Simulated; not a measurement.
# Rh5Mg6Pr5, r2SCAN: a self-consistent calculation at fixed positions

Program: an electronic-structure code (development build), plane waves with its own PAW datasets. The system is an isolated atom, molecule or cluster in a periodic box.

## Input

Lengths are in Å, energies in eV and positions fractional. Keys for the starting density, mixing and convergence are left out.

```yaml
crystal:
  lattice:
    - [15.359498, 0.0, 0.0]
    - [0.0, 15.558958, 0.0]
    - [0.0, 0.0, 14.690113]
  atoms:
    - { symbol: Rh, position: [0.524309988, 0.571598983, 0.690297279] }
    - { symbol: Rh, position: [0.405981735, 0.355392124, 0.584166671] }
    - { symbol: Mg, position: [0.353281479, 0.507265681, 0.66375157] }
    - { symbol: Mg, position: [0.589377226, 0.321165755, 0.562449149] }
    - { symbol: Pr, position: [0.703794503, 0.497264518, 0.647824197] }
    - { symbol: Rh, position: [0.516059181, 0.684953187, 0.437755336] }
    - { symbol: Rh, position: [0.401123769, 0.4693442, 0.331575442] }
    - { symbol: Mg, position: [0.343802701, 0.621892688, 0.409333707] }
    - { symbol: Mg, position: [0.296205497, 0.447642527, 0.478794834] }
    - { symbol: Mg, position: [0.581393595, 0.436598323, 0.309702721] }
    - { symbol: Pr, position: [0.402167963, 0.707591744, 0.606303277] }
    - { symbol: Pr, position: [0.50327476, 0.506704562, 0.502463138] }
    - { symbol: Rh, position: [0.683655859, 0.435798977, 0.460123662] }
    - { symbol: Mg, position: [0.617646989, 0.683981073, 0.588333984] }
    - { symbol: Pr, position: [0.693207079, 0.612659598, 0.396211516] }
    - { symbol: Pr, position: [0.443960384, 0.292408256, 0.397786041] }
kpoints:
  mp_grid: { grid: [1, 1, 1], shift: [0.0, 0.0, 0.0] }
magnetization:
  spin_polarized: false
scf:
  occupations: { method: fermi_dirac }
hamiltonian:
  pseudopotentials: { kind: paw }
  xc: r2scan
basis:
  ecutwfc: 500
```

## Result

- Free energy: -78359.0130 eV per cell, -4897.4383 eV per atom (its zero depends on the PAW datasets)
- Energy extrapolated to zero smearing: -78358.0078 eV per cell
- Valence electrons: 210
- k-points at the start of the run: 1
- Spin: not polarised

Electrons near each atom are the smooth valence density's integral over a sphere (radii in Å: Rh 1.40, Mg 1.40, Pr 1.40). The spheres may overlap, only waves up to 11 Å⁻¹ are summed, and the values aren't ionic charges.

| Atom | Electrons |
|---|---|
| Rh 1 | 16.09 |
| Rh 2 | 16.09 |
| Mg 3 | 8.84 |
| Mg 4 | 8.83 |
| Pr 5 | 10.39 |
| Rh 6 | 16.11 |
| Rh 7 | 16.09 |
| Mg 8 | 8.84 |
| Mg 9 | 8.87 |
| Mg 10 | 8.85 |
| Pr 11 | 10.39 |
| Pr 12 | 10.43 |
| Rh 13 | 16.15 |
| Mg 14 | 8.93 |
| Pr 15 | 10.41 |
| Pr 16 | 10.39 |

Long-wave Fourier components of the smooth valence density, as its integral over the cell times exp(-iG·r), in electrons:

| h k l | d, Å | Re | Im |
|---|---|---|---|
| 0 1 0 | 15.559 | -149 | 8.40 |
| 1 0 0 | 15.360 | -148 | 4.07 |
| 0 0 1 | 14.690 | -154 | 3.36 |
| 1 1 0 | 10.931 | 93.0 | -12.8 |
| 1 -1 0 | 10.931 | 107 | 1.32 |
| 0 1 1 | 10.681 | 94.6 | -6.22 |
| 0 1 -1 | 10.681 | 114 | -3.36 |
| 1 0 1 | 10.616 | 104 | -7.08 |
| 1 0 -1 | 10.616 | 109 | -0.92 |
| 1 1 1 | 8.769 | -49.6 | 12.2 |
| 1 1 -1 | 8.769 | -76.0 | 7.09 |
| 1 -1 1 | 8.769 | -79.9 | 0.73 |
| 1 -1 -1 | 8.769 | -65.5 | -0.01 |
| 0 2 0 | 7.779 | 37.2 | -0.09 |

This state isn't known to be the ground state.
